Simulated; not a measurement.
# Cl2, r2SCAN: a self-consistent calculation at fixed positions

Program: an electronic-structure code (development build), plane waves with its own PAW datasets. The system is an isolated atom, molecule or cluster in a periodic box.

## Input

Lengths are in Å, energies in eV and positions fractional. Keys for the starting density, mixing and convergence are left out.

```yaml
crystal:
  lattice:
    - [10.099375, 0.0, 0.0]
    - [0.0, 10.099375, 0.0]
    - [0.0, 0.0, 10.099375]
  atoms:
    - { symbol: Cl, position: [0.5, 0.5, 0.391861042], spin: 1.0 }
    - { symbol: Cl, position: [0.5, 0.5, 0.608138958], spin: 1.0 }
kpoints:
  mp_grid: { grid: [1, 1, 1], shift: [0.0, 0.0, 0.0] }
magnetization:
  spin_polarized: true
scf:
  occupations: { method: fermi_dirac, width: 0.0201 }
hamiltonian:
  pseudopotentials: { kind: paw }
  xc: r2scan
basis:
  ecutwfc: 500
```

## Result

- Free energy: -2166.7560 eV per cell, -1083.3780 eV per atom (its zero depends on the PAW datasets)
- Energy extrapolated to zero smearing: -2166.7560 eV per cell
- Valence electrons: 14
- k-points at the start of the run: 1
- Spin: collinear, with every site's spin moment under 0.01 μB

Electrons near each atom are the smooth valence density's integral over a sphere (radii in Å: Cl 1.28). The spheres may overlap, only waves up to 11 Å⁻¹ are summed, and the values aren't ionic charges.

| Atom | Electrons |
|---|---|
| Cl 1 | 6.02 |
| Cl 2 | 6.02 |

Long-wave Fourier components of the smooth valence density, as its integral over the cell times exp(-iG·r), in electrons:

| h k l | d, Å | Re | Im |
|---|---|---|---|
| 0 0 1 | 10.099 | -10.3 | 0.00 |
| 0 1 0 | 10.099 | -13.1 | 0.00 |
| 1 0 0 | 10.099 | -13.1 | 0.00 |
| 0 1 1 | 7.141 | 9.61 | 0.00 |
| 0 1 -1 | 7.141 | 9.61 | 0.00 |
| 1 0 1 | 7.141 | 9.61 | 0.00 |
| 1 0 -1 | 7.141 | 9.61 | 0.00 |
| 1 1 0 | 7.141 | 12.2 | 0.00 |
| 1 -1 0 | 7.141 | 12.2 | 0.00 |
| 1 1 1 | 5.831 | -8.98 | 0.00 |
| 1 1 -1 | 5.831 | -8.98 | 0.00 |
| 1 -1 1 | 5.831 | -8.98 | 0.00 |
| 1 -1 -1 | 5.831 | -8.98 | 0.00 |
| 0 0 2 | 5.050 | 2.35 | 0.00 |

This state isn't known to be the ground state.
